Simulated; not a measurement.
# Eu2Cr2O8, PBE: a self-consistent calculation at fixed positions

Program: an electronic-structure code (development build), plane waves with its own PAW datasets. The cell is disordered. It was generated, and needn't be a real material.

## Input

Lengths are in Å, energies in eV and positions fractional. Keys for the starting density, mixing and convergence are left out.

```yaml
crystal:
  lattice:
    - [5.547499, -0.321102, -0.976656]
    - [-0.097127, 5.589565, 0.217283]
    - [-1.427102, -0.46926, 5.57245]
  atoms:
    - { symbol: Eu, position: [0.661089, 0.055827, 0.142815] }
    - { symbol: Eu, position: [0.022222, 0.612813, 0.050498] }
    - { symbol: Cr, position: [0.424283, 0.489306, 0.840165] }
    - { symbol: Cr, position: [0.759167, 0.603515, 0.455741] }
    - { symbol: O, position: [0.16569, 0.15763, 0.839916] }
    - { symbol: O, position: [0.374914, 0.429556, 0.43618] }
    - { symbol: O, position: [0.860234, 0.248436, 0.626366] }
    - { symbol: O, position: [0.097456, 0.284562, 0.494227] }
    - { symbol: O, position: [0.844989, 0.982278, 0.78315] }
    - { symbol: O, position: [0.137955, 0.085594, 0.128337] }
    - { symbol: O, position: [0.275261, 0.778113, 0.533238] }
    - { symbol: O, position: [0.51777, 0.155139, 0.515605] }
kpoints:
  mp_grid: { grid: [4, 3, 4], shift: [0.0, 0.5, 0.5] }
magnetization:
  spin_polarized: false
scf:
  occupations: { method: fermi_dirac }
  lower_state_search: "off"
hamiltonian:
  pseudopotentials: { kind: paw }
  xc: pbe
basis:
  ecutwfc: 420
```

## Result

- Free energy: -28789.7737 eV per cell, -2399.1478 eV per atom (its zero depends on the PAW datasets)
- Energy extrapolated to zero smearing: -28788.8358 eV per cell
- Valence electrons: 110
- k-points at the start of the run: 24
- Spin: not polarised

Electrons near each atom are the smooth valence density's integral over a sphere (radii in Å: Eu 1.40, Cr 1.40, O 0.95). The spheres may overlap, only waves up to 11 Å⁻¹ are summed, and the values aren't ionic charges.

| Atom | Electrons |
|---|---|
| Eu 1 | 14.63 |
| Eu 2 | 14.67 |
| Cr 3 | 12.94 |
| Cr 4 | 12.80 |
| O 5 | 5.39 |
| O 6 | 5.40 |
| O 7 | 5.43 |
| O 8 | 5.40 |
| O 9 | 5.40 |
| O 10 | 5.37 |
| O 11 | 5.33 |
| O 12 | 5.33 |

Long-wave Fourier components of the smooth valence density, as the integral over the cell of the density times exp(-iG·r), in electrons:

| h k l | d, Å | Re | Im |
|---|---|---|---|
| 0 1 0 | 5.559 | -8.12 | -8.03 |
| 0 0 1 | 5.259 | -0.84 | 1.05 |
| 1 0 0 | 5.128 | 3.27 | 4.04 |
| 1 0 -1 | 4.781 | -0.02 | -2.93 |
| 1 -1 0 | 3.985 | 4.28 | 3.57 |
| 0 1 -1 | 3.981 | 3.15 | 9.86 |
| 0 1 1 | 3.678 | 11.9 | -2.30 |
| 1 -1 -1 | 3.674 | 3.97 | -10.0 |
| 1 1 0 | 3.585 | -2.42 | 12.6 |
| 1 1 -1 | 3.578 | -4.05 | 2.94 |
| 1 0 1 | 3.091 | 13.7 | -5.55 |
| 1 0 -2 | 2.865 | -2.63 | 8.07 |
| 1 -1 1 | 2.838 | -9.58 | 15.5 |
| 2 0 -1 | 2.802 | 32.4 | -14.9 |

This state isn't known to be the ground state. Spin polarisation was switched off, and a magnetic state may lie much lower.
